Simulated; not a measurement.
# S2F4, PBE: a self-consistent calculation at fixed positions

Program: an electronic-structure code (development build), plane waves with its own PAW datasets. The cell is a known structure type with other elements put in, then strained and with its atoms displaced. It was generated, and needn't be a real material.

## Input

Lengths are in Å, energies in eV and positions fractional. Keys for the starting density, mixing and convergence are left out.

```yaml
crystal:
  lattice:
    - [5.115369, -0.111637, -0.330249]
    - [-0.111637, 5.238933, 0.028847]
    - [-0.220019, 0.019219, 3.273565]
  atoms:
    - { symbol: S, position: [0.014942, 0.979193, 0.9743] }
    - { symbol: S, position: [0.487257, 0.497109, 0.489813] }
    - { symbol: F, position: [0.31123, 0.310381, 0.023747] }
    - { symbol: F, position: [0.203322, 0.822814, 0.500583] }
    - { symbol: F, position: [0.687183, 0.706611, 0.99276] }
    - { symbol: F, position: [0.804792, 0.191889, 0.475849] }
kpoints:
  mp_grid: { grid: [4, 4, 6], shift: [0.0, 0.5, 0.5] }
magnetization:
  spin_polarized: false
scf:
  occupations: { method: fermi_dirac }
  lower_state_search: "off"
hamiltonian:
  pseudopotentials: { kind: paw }
  xc: pbe
basis:
  ecutwfc: 420
```

## Result

- Free energy: -5028.1679 eV per cell, -838.0280 eV per atom (its zero depends on the PAW datasets)
- Energy extrapolated to zero smearing: -5028.1247 eV per cell
- Valence electrons: 40
- k-points at the start of the run: 48
- Spin: not polarised

Electrons near each atom are the smooth valence density's integral over a sphere (radii in Å: S 1.32, F 0.96). The spheres may overlap, only waves up to 11 Å⁻¹ are summed, and the values aren't ionic charges.

| Atom | Electrons |
|---|---|
| S 1 | 4.80 |
| S 2 | 4.89 |
| F 3 | 6.60 |
| F 4 | 6.57 |
| F 5 | 6.57 |
| F 6 | 6.54 |

Long-wave Fourier components of the smooth valence density, as its integral over the cell times exp(-iG·r), in electrons:

| h k l | d, Å | Re | Im |
|---|---|---|---|
| 0 1 0 | 5.235 | 0.96 | 0.42 |
| 1 0 0 | 5.078 | -0.88 | -0.77 |
| 1 -1 0 | 3.724 | 9.16 | 0.05 |
| 1 1 0 | 3.571 | 8.81 | -0.02 |
| 0 0 1 | 3.252 | -0.09 | -1.15 |
| 1 0 -1 | 2.918 | -2.66 | -0.30 |
| 0 1 1 | 2.772 | -4.90 | 1.06 |
| 0 1 -1 | 2.754 | -1.53 | 0.29 |
| 0 2 0 | 2.618 | -11.0 | 1.95 |
| 1 0 1 | 2.589 | -3.26 | 0.46 |
| 1 -1 -1 | 2.583 | 16.3 | 0.05 |
| 2 0 0 | 2.539 | -11.3 | 0.28 |
| 1 1 -1 | 2.516 | -17.3 | 1.08 |
| 1 -2 0 | 2.368 | -10.8 | -1.39 |

This state isn't known to be the ground state.
